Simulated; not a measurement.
# Cu2O4Ag2, r2SCAN: a self-consistent calculation at fixed positions

Program: an electronic-structure code (development build), plane waves with its own PAW datasets. The cell is strained, with displaced atoms. It was generated, and needn't be a real material.

## Input

Lengths are in Å, energies in eV and positions fractional. Keys for the starting density, mixing and convergence are left out.

```yaml
crystal:
  lattice:
    - [1.534809, 2.594999, 0.083117]
    - [-1.486475, 2.567093, 0.132898]
    - [-0.203042, 0.508674, 12.480761]
  atoms:
    - { symbol: Cu, position: [0.86543, 0.05794, 0.994865] }
    - { symbol: Cu, position: [0.037248, 0.046338, 0.505214] }
    - { symbol: O, position: [0.263541, 0.29407, 0.100014] }
    - { symbol: O, position: [0.567191, 0.749835, 0.584132] }
    - { symbol: O, position: [0.312763, 0.310335, 0.410125] }
    - { symbol: O, position: [0.647215, 0.758572, 0.906427] }
    - { symbol: Ag, position: [0.416902, 0.38134, 0.243622] }
    - { symbol: Ag, position: [0.713365, 0.697344, 0.752885] }
kpoints:
  mp_grid: { grid: [7, 7, 2], shift: [0.5, 0.0, 0.5] }
magnetization:
  spin_polarized: false
scf:
  occupations: { method: fermi_dirac }
  lower_state_search: "off"
hamiltonian:
  pseudopotentials: { kind: paw }
  xc: r2scan
basis:
  ecutwfc: 500
```

## Result

- Free energy: -30735.5203 eV per cell, -3841.9400 eV per atom (its zero depends on the PAW datasets)
- Energy extrapolated to zero smearing: -30735.4021 eV per cell
- Valence electrons: 100
- k-points at the start of the run: 49
- Spin: not polarised

Electrons near each atom are the smooth valence density's integral over a sphere (radii in Å: Cu 1.40, O 0.95, Ag 1.40). The spheres may overlap, only waves up to 11 Å⁻¹ are summed, and the values aren't ionic charges.

| Atom | Electrons |
|---|---|
| Cu 1 | 18.85 |
| Cu 2 | 19.55 |
| O 3 | 5.60 |
| O 4 | 5.70 |
| O 5 | 5.63 |
| O 6 | 5.69 |
| Ag 7 | 18.20 |
| Ag 8 | 18.21 |

Long-wave Fourier components of the smooth valence density, as the integral over the cell of the density times exp(-iG·r), in electrons:

| h k l | d, Å | Re | Im |
|---|---|---|---|
| 0 0 1 | 12.443 | 0.68 | 0.83 |
| 0 0 2 | 6.222 | 10.2 | -0.73 |
| 0 0 3 | 4.148 | -4.48 | 3.21 |
| 0 0 4 | 3.111 | 42.5 | 1.29 |
| 1 0 0 | 2.628 | 1.71 | 9.48 |
| 0 1 0 | 2.582 | 11.2 | -5.14 |
| 1 0 1 | 2.578 | -25.8 | 19.9 |
| 1 1 0 | 2.574 | 5.88 | 2.54 |
| 1 0 -1 | 2.565 | 20.9 | 8.56 |
| 0 1 1 | 2.564 | -26.1 | 5.72 |
| 1 1 1 | 2.563 | 20.1 | 2.43 |
| 0 1 -1 | 2.493 | 25.2 | -7.82 |
| 0 0 5 | 2.489 | 2.59 | 5.88 |
| 1 1 -1 | 2.480 | -22.7 | 23.5 |

This state isn't known to be the ground state.
